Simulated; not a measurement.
# Ge2Br2, BLYP: a self-consistent calculation at fixed positions

Program: an electronic-structure code (development build), plane waves with its own PAW datasets. The cell is a known structure type with other elements put in, at an estimated volume. It was generated, and needn't be a real material.

## Input

Lengths are in Å, energies in eV and positions fractional. Keys for the starting density, mixing and convergence are left out.

```yaml
crystal:
  lattice:
    - [3.470662, 0.0, 0.0]
    - [-1.735331, 3.005687, 0.0]
    - [-1.735331, 1.001896, 9.270355]
  atoms:
    - { symbol: Ge, position: [0.2092, 0.7908, 0.6276] }
    - { symbol: Ge, position: [0.7908, 0.2092, 0.3724] }
    - { symbol: Br, position: [0.3917, 0.6083, 0.1751] }
    - { symbol: Br, position: [0.6083, 0.3917, 0.8249] }
kpoints:
  mp_grid: { grid: [6, 6, 2], shift: [0.0, 0.0, 0.5] }
magnetization:
  spin_polarized: false
scf:
  occupations: { method: fermi_dirac }
  lower_state_search: "off"
hamiltonian:
  pseudopotentials: { kind: paw }
  xc: blyp
basis:
  ecutwfc: 420
```

## Result

- Free energy: -14199.3229 eV per cell, -3549.8307 eV per atom (its zero depends on the PAW datasets)
- Energy extrapolated to zero smearing: -14199.2772 eV per cell
- Valence electrons: 42
- k-points at the start of the run: 21
- Spin: not polarised

Electrons near each atom are the smooth valence density's integral over a sphere (radii in Å: Ge 1.40, Br 1.40). The spheres may overlap, only waves up to 11 Å⁻¹ are summed, and the values aren't ionic charges.

| Atom | Electrons |
|---|---|
| Ge 1 | 12.56 |
| Ge 2 | 12.56 |
| Br 3 | 6.09 |
| Br 4 | 6.09 |

Long-wave Fourier components of the smooth valence density, as its integral over the cell times exp(-iG·r), in electrons:

| h k l | d, Å | Re | Im |
|---|---|---|---|
| 0 0 1 | 9.270 | -12.7 | 0.00 |
| 0 0 2 | 4.635 | -6.33 | 0.00 |
| 0 0 3 | 3.090 | 8.41 | 0.00 |
| 0 1 0 | 2.988 | 0.46 | 0.00 |
| 1 0 0 | 2.988 | 0.46 | 0.00 |
| 1 -1 -1 | 2.988 | 0.46 | 0.00 |
| 1 -1 0 | 2.938 | -15.4 | 0.00 |
| 0 1 1 | 2.938 | -15.4 | 0.00 |
| 1 0 -1 | 2.938 | -15.4 | 0.00 |
| 0 1 -1 | 2.759 | 5.07 | 0.00 |
| 1 0 1 | 2.759 | 5.07 | 0.00 |
| 1 -1 -2 | 2.759 | 5.07 | 0.00 |
| 0 1 2 | 2.644 | 21.3 | 0.00 |
| 1 0 -2 | 2.644 | 21.3 | 0.00 |

This state isn't known to be the ground state.
